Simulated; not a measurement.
# Ta2B4, a composed functional: a self-consistent calculation at fixed positions

Program: an electronic-structure code (development build), plane waves with its own PAW datasets. The cell is a known structure type with other elements put in, at an estimated volume, with no exact symmetry. It was generated, and needn't be a real material.

## Input

Lengths are in Å, energies in eV and positions fractional. Keys for the starting density, mixing and convergence are left out.

```yaml
crystal:
  lattice:
    - [4.68775651, 2.69723776, -0.01234006]
    - [-1.57617954, 2.72078466, -0.01329856]
    - [0.0004985, -0.01570221, 3.25347534]
  atoms:
    - { symbol: Ta, position: [0.998023, 0.986871, 0.019129] }
    - { symbol: Ta, position: [0.499568, 0.497653, 0.994239] }
    - { symbol: B, position: [0.162304, 0.491623, 0.500766] }
    - { symbol: B, position: [0.670069, 0.000412, 0.489377] }
    - { symbol: B, position: [0.330354, 0.979479, 0.501126] }
    - { symbol: B, position: [0.831661, 0.495593, 0.507711] }
kpoints:
  mp_grid: { grid: [4, 6, 6], shift: [0.5, 0.5, 0.0] }
magnetization:
  spin_polarized: false
scf:
  occupations: { method: fermi_dirac, width: 0.0198 }
  lower_state_search: "off"
hamiltonian:
  pseudopotentials: { kind: paw }
  xc: { exchange: { rpw86: 0.58, b88: 0.42 }, correlation: pbe }
basis:
  ecutwfc: 420
```

## Result

- Free energy: -20612.9484 eV per cell, -3435.4914 eV per atom (its zero depends on the PAW datasets)
- Energy extrapolated to zero smearing: -20612.9463 eV per cell
- Valence electrons: 38
- k-points at the start of the run: 72
- Spin: not polarised

Electrons near each atom are the smooth valence density's integral over a sphere (radii in Å: Ta 1.40, B 1.15). The spheres may overlap, only waves up to 11 Å⁻¹ are summed, and the values aren't ionic charges.

| Atom | Electrons |
|---|---|
| Ta 1 | 11.63 |
| Ta 2 | 11.59 |
| B 3 | 3.42 |
| B 4 | 3.42 |
| B 5 | 3.39 |
| B 6 | 3.45 |

Long-wave Fourier components of the smooth valence density, as the integral over the cell of the density times exp(-iG·r), in electrons:

| h k l | d, Å | Re | Im |
|---|---|---|---|
| 1 0 0 | 5.408 | 0.12 | 0.15 |
| 0 0 1 | 3.253 | 8.12 | -0.63 |
| 0 1 0 | 3.144 | -0.04 | 0.56 |
| 1 0 -1 | 2.793 | -0.16 | 0.94 |
| 1 0 1 | 2.782 | -0.06 | -0.86 |
| 1 -1 0 | 2.722 | 9.05 | -0.36 |
| 1 1 0 | 2.715 | 9.25 | 0.51 |
| 2 0 0 | 2.704 | 9.03 | 0.13 |
| 0 1 -1 | 2.271 | -0.07 | 1.06 |
| 0 1 1 | 2.251 | 0.02 | -0.54 |
| 1 1 -1 | 2.094 | 8.56 | 0.80 |
| 1 -1 1 | 2.093 | 8.87 | -0.68 |
| 2 0 -1 | 2.084 | 8.78 | 0.44 |
| 1 -1 -1 | 2.082 | 8.67 | -0.05 |

This state isn't known to be the ground state.
